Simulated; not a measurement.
# Ag2K2F8, PBE: a self-consistent calculation at fixed positions

Program: an electronic-structure code (development build), plane waves with its own PAW datasets. The cell is a slab in vacuum. It was generated, and needn't be a real material.

## Input

Lengths are in Å, energies in eV and positions fractional. Keys for the starting density, mixing and convergence are left out.

```yaml
crystal:
  lattice:
    - [7.000236, 0.0, 0.0]
    - [2.413623, 5.293797, 0.0]
    - [0.0, 0.0, 20.1363407]
  atoms:
    - { symbol: Ag, position: [0.348216, 0.321811, 0.59136697] }
    - { symbol: Ag, position: [0.144543, 0.936453, 0.46334477] }
    - { symbol: K, position: [0.54766, 0.201387, 0.40120455] }
    - { symbol: K, position: [0.769157, 0.625159, 0.53032595] }
    - { symbol: F, position: [0.803682, 0.769851, 0.40278481] }
    - { symbol: F, position: [0.916889, 0.199462, 0.44926028] }
    - { symbol: F, position: [0.114484, 0.283437, 0.58047338] }
    - { symbol: F, position: [0.01792, 0.836578, 0.52771872] }
    - { symbol: F, position: [0.405653, 0.653332, 0.46859947] }
    - { symbol: F, position: [0.424983, 0.116668, 0.51388542] }
    - { symbol: F, position: [0.245344, 0.013655, 0.3991112] }
    - { symbol: F, position: [0.57872, 0.373984, 0.6008888] }
kpoints:
  mp_grid: { grid: [3, 4, 1], shift: [0.0, 0.0, 0.0] }
magnetization:
  spin_polarized: false
scf:
  occupations: { method: fermi_dirac }
hamiltonian:
  pseudopotentials: { kind: paw }
  xc: pbe
basis:
  ecutwfc: 420
```

## Result

- Free energy: -24716.0815 eV per cell, -2059.6735 eV per atom (its zero depends on the PAW datasets)
- Energy extrapolated to zero smearing: -24715.9577 eV per cell
- Valence electrons: 112
- k-points at the start of the run: 7
- Spin: not polarised

Electrons near each atom are the smooth valence density's integral over a sphere (radii in Å: Ag 1.40, K 1.40, F 0.96). The spheres may overlap, only waves up to 11 Å⁻¹ are summed, and the values aren't ionic charges.

| Atom | Electrons |
|---|---|
| Ag 1 | 19.06 |
| Ag 2 | 20.32 |
| K 3 | 7.85 |
| K 4 | 7.84 |
| F 5 | 6.56 |
| F 6 | 6.83 |
| F 7 | 6.78 |
| F 8 | 6.76 |
| F 9 | 6.71 |
| F 10 | 6.67 |
| F 11 | 6.95 |
| F 12 | 6.76 |

Long-wave Fourier components of the smooth valence density, as its integral over the cell times exp(-iG·r), in electrons:

| h k l | d, Å | Re | Im |
|---|---|---|---|
| 0 0 1 | 20.136 | -100 | 0.00 |
| 0 0 2 | 10.068 | 69.5 | 0.31 |
| 0 0 3 | 6.712 | -31.0 | -1.23 |
| 1 0 0 | 6.369 | -3.03 | -22.9 |
| 1 0 1 | 6.073 | 5.55 | 14.9 |
| 1 0 -1 | 6.073 | -4.27 | 26.7 |
| 1 0 2 | 5.383 | -2.17 | -5.29 |
| 1 0 -2 | 5.383 | 12.6 | -25.0 |
| 0 1 0 | 5.294 | 12.9 | -14.6 |
| 1 1 0 | 5.291 | 4.08 | 3.45 |
| 0 1 1 | 5.120 | -0.43 | -5.43 |
| 0 1 -1 | 5.120 | -25.0 | 26.2 |
| 1 1 1 | 5.117 | -14.0 | -7.26 |
| 1 1 -1 | 5.117 | 3.53 | 4.81 |

This state isn't known to be the ground state.
